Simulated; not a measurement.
# YRu2Si2, a composed functional: a self-consistent calculation at fixed positions

Program: an electronic-structure code (development build), plane waves with its own PAW datasets. The cell matches entry 1538179 of the Crystallography Open Database, at 1.009 times its volume per atom.

## Input

Lengths are in Å, energies in eV and positions fractional. Keys for the starting density, mixing and convergence are left out.

```yaml
crystal:
  lattice:
    - [-2.08411371, 2.08411371, 4.78292486]
    - [2.08411371, -2.08411371, 4.78292486]
    - [2.08411371, 2.08411371, -4.78292486]
  atoms:
    - { symbol: "Y", position: [0.0, 0.0, 0.0] }
    - { symbol: Ru, position: [0.75, 0.25, 0.5] }
    - { symbol: Ru, position: [0.25, 0.75, 0.5] }
    - { symbol: Si, position: [0.375, 0.375, 0.0] }
    - { symbol: Si, position: [0.625, 0.625, 0.0] }
kpoints:
  mp_grid: { grid: [5, 5, 6], shift: [0.0, 0.0, 0.5] }
magnetization:
  spin_polarized: false
scf:
  occupations: { method: fermi_dirac, width: 0.1081 }
  lower_state_search: "off"
hamiltonian:
  pseudopotentials: { kind: paw }
  xc: { exchange: r2scan, correlation: pbesol }
basis:
  ecutwfc: 500
```

## Result

- Free energy: -16950.4278 eV per cell, -3390.0856 eV per atom (its zero depends on the PAW datasets)
- Energy extrapolated to zero smearing: -16950.3805 eV per cell
- Valence electrons: 51
- k-points at the start of the run: 45
- Spin: not polarised

Electrons near each atom are the smooth valence density's integral over a sphere (radii in Å: Y 1.40, Ru 1.40, Si 1.40). The spheres may overlap, only waves up to 11 Å⁻¹ are summed, and the values aren't ionic charges.

| Atom | Electrons |
|---|---|
| Y 1 | 8.81 |
| Ru 2 | 15.46 |
| Ru 3 | 15.46 |
| Si 4 | 3.99 |
| Si 5 | 3.99 |

Long-wave Fourier components of the smooth valence density, as its integral over the cell times exp(-iG·r), in electrons:

| h k l | d, Å | Re | Im |
|---|---|---|---|
| 1 1 -1 | 4.783 | -18.3 | 0.00 |
| 0 1 0 | 3.821 | 4.00 | 0.00 |
| 0 1 -1 | 3.821 | 4.00 | 0.00 |
| 1 0 0 | 3.821 | 4.00 | 0.00 |
| 1 0 -1 | 3.821 | 4.00 | 0.00 |
| 0 0 1 | 2.947 | -11.9 | 0.00 |
| 1 -1 0 | 2.947 | -11.9 | 0.00 |
| 1 2 -2 | 2.533 | 5.04 | 0.00 |
| 1 2 -1 | 2.533 | 5.04 | 0.00 |
| 2 1 -2 | 2.533 | 5.04 | 0.00 |
| 2 1 -1 | 2.533 | 5.04 | 0.00 |
| 0 2 -1 | 2.509 | 20.1 | 0.00 |
| 1 1 0 | 2.509 | 20.1 | 0.00 |
| 1 1 -2 | 2.509 | 20.1 | 0.00 |

This state isn't known to be the ground state.
